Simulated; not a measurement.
# S4HgAu2, PBE: a self-consistent calculation at fixed positions

Program: an electronic-structure code (development build), plane waves with its own PAW datasets. The cell is a known structure type with other elements put in, then strained and with its atoms displaced. It was generated, and needn't be a real material.

## Input

Lengths are in Å, energies in eV and positions fractional. Keys for the starting density, mixing and convergence are left out.

```yaml
crystal:
  lattice:
    - [-0.092912, 5.446844, -0.093204]
    - [5.297566, -0.092912, 0.055752]
    - [2.54526, 2.772369, -5.743252]
  atoms:
    - { symbol: S, position: [0.404576, 0.410999, 0.733753] }
    - { symbol: S, position: [0.593435, 0.093472, 0.262328] }
    - { symbol: S, position: [0.889648, 0.840658, 0.727799] }
    - { symbol: S, position: [0.105319, 0.610093, 0.283245] }
    - { symbol: Hg, position: [0.020691, 0.995812, 0.978672] }
    - { symbol: Au, position: [0.733427, 0.25789, 0.506846] }
    - { symbol: Au, position: [0.500225, 0.481277, 0.02798] }
kpoints:
  mp_grid: { grid: [4, 4, 3], shift: [0.0, 0.5, 0.0] }
magnetization:
  spin_polarized: false
scf:
  occupations: { method: fermi_dirac }
  lower_state_search: "off"
hamiltonian:
  pseudopotentials: { kind: paw }
  xc: pbe
basis:
  ecutwfc: 420
```

## Result

- Free energy: -43718.0752 eV per cell, -6245.4393 eV per atom (its zero depends on the PAW datasets)
- Energy extrapolated to zero smearing: -43717.9855 eV per cell
- Valence electrons: 82
- k-points at the start of the run: 24
- Spin: not polarised

Electrons near each atom are the smooth valence density's integral over a sphere (radii in Å: S 1.32, Hg 1.40, Au 1.40). The spheres may overlap, only waves up to 11 Å⁻¹ are summed, and the values aren't ionic charges.

| Atom | Electrons |
|---|---|
| S 1 | 5.40 |
| S 2 | 5.27 |
| S 3 | 5.23 |
| S 4 | 5.34 |
| Hg 5 | 18.64 |
| Au 6 | 18.02 |
| Au 7 | 17.94 |

Long-wave Fourier components of the smooth valence density, as its integral over the cell times exp(-iG·r), in electrons:

| h k l | d, Å | Re | Im |
|---|---|---|---|
| 0 0 1 | 5.721 | 14.3 | 0.19 |
| 1 0 1 | 4.979 | 1.01 | -12.5 |
| 1 0 0 | 4.852 | -1.29 | 13.3 |
| 0 1 0 | 4.841 | -0.85 | -15.1 |
| 0 1 1 | 4.769 | 1.57 | 16.5 |
| 1 -1 0 | 3.861 | 14.4 | -7.14 |
| 1 1 1 | 3.732 | 14.5 | 0.75 |
| 1 -1 1 | 3.258 | 38.4 | 9.00 |
| 1 0 2 | 3.173 | 2.36 | 18.4 |
| 1 -1 -1 | 3.146 | 35.9 | -11.3 |
| 1 1 2 | 3.139 | 37.2 | -11.7 |
| 0 1 -1 | 3.124 | 2.32 | 7.69 |
| 1 1 0 | 3.113 | 35.8 | 11.1 |
| 1 0 -1 | 3.076 | 2.33 | -16.9 |

This state isn't known to be the ground state.
